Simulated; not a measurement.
# Sm3NIn, PBE: a self-consistent calculation at fixed positions

Program: an electronic-structure code (development build), plane waves with its own PAW datasets. The cell is strained, with displaced atoms. It was generated, and needn't be a real material.

## Input

Lengths are in Å, energies in eV and positions fractional. Keys for the starting density, mixing and convergence are left out.

```yaml
crystal:
  lattice:
    - [4.759164, 0.015411, 0.009498]
    - [0.015411, 4.728864, 0.010422]
    - [0.009498, 0.010422, 4.760682]
  atoms:
    - { symbol: Sm, position: [0.500545, 0.526286, 0.988715] }
    - { symbol: Sm, position: [0.994704, 0.510717, 0.47783] }
    - { symbol: Sm, position: [0.535282, 0.010896, 0.492575] }
    - { symbol: "N", position: [0.503408, 0.502096, 0.497413] }
    - { symbol: In, position: [0.015589, 0.97514, 0.989554] }
kpoints:
  mp_grid: { grid: [4, 4, 4], shift: [0.0, 0.0, 0.5] }
magnetization:
  spin_polarized: true
scf:
  occupations: { method: fermi_dirac }
hamiltonian:
  pseudopotentials: { kind: paw }
  xc: pbe
basis:
  ecutwfc: 420
```

## Result

- Free energy: -30718.6443 eV per cell, -6143.7289 eV per atom (its zero depends on the PAW datasets)
- Energy extrapolated to zero smearing: -30718.3572 eV per cell
- Valence electrons: 66
- k-points at the start of the run: 32
- Spin: collinear
- Total spin moment of the cell: about 17.2 μB

Electrons near each atom are the smooth valence density's integral over a sphere (radii in Å: Sm 1.40, N 1.02, In 1.40). The spheres may overlap, only waves up to 11 Å⁻¹ are summed, and the values aren't ionic charges. The spin moments are the program's own, from other spheres that don't overlap.

| Atom | Electrons | Spin moment, μB |
|---|---|---|
| Sm 1 | 13.94 | 5.28 |
| Sm 2 | 13.94 | 5.27 |
| Sm 3 | 13.95 | 5.26 |
| N 4 | 4.94 | -0.27 |
| In 5 | 11.63 | -0.02 |

Long-wave Fourier components of the smooth valence density, as the integral over the cell of the density times exp(-iG·r), in electrons:

| h k l | d, Å | Re | Im |
|---|---|---|---|
| 0 0 1 | 4.761 | -6.18 | -0.79 |
| 1 0 0 | 4.759 | -6.01 | 2.21 |
| 0 1 0 | 4.729 | -6.19 | 3.65 |
| 1 0 1 | 3.372 | 2.51 | -4.29 |
| 1 1 0 | 3.365 | 2.76 | 1.82 |
| 0 1 1 | 3.362 | 2.31 | 3.66 |
| 1 0 -1 | 3.359 | 2.11 | -2.32 |
| 0 1 -1 | 3.348 | 2.58 | 2.03 |
| 1 -1 0 | 3.344 | 2.27 | -0.09 |
| 1 1 1 | 2.756 | 27.3 | -0.94 |
| 1 1 -1 | 2.740 | 26.7 | -5.76 |
| 1 -1 -1 | 2.736 | 26.9 | -3.25 |
| 1 -1 1 | 2.736 | 26.8 | 1.55 |
| 0 0 2 | 2.380 | 28.4 | 4.27 |

This state isn't known to be the ground state. An open f shell has many self-consistent states, and a run often ends in a higher one.
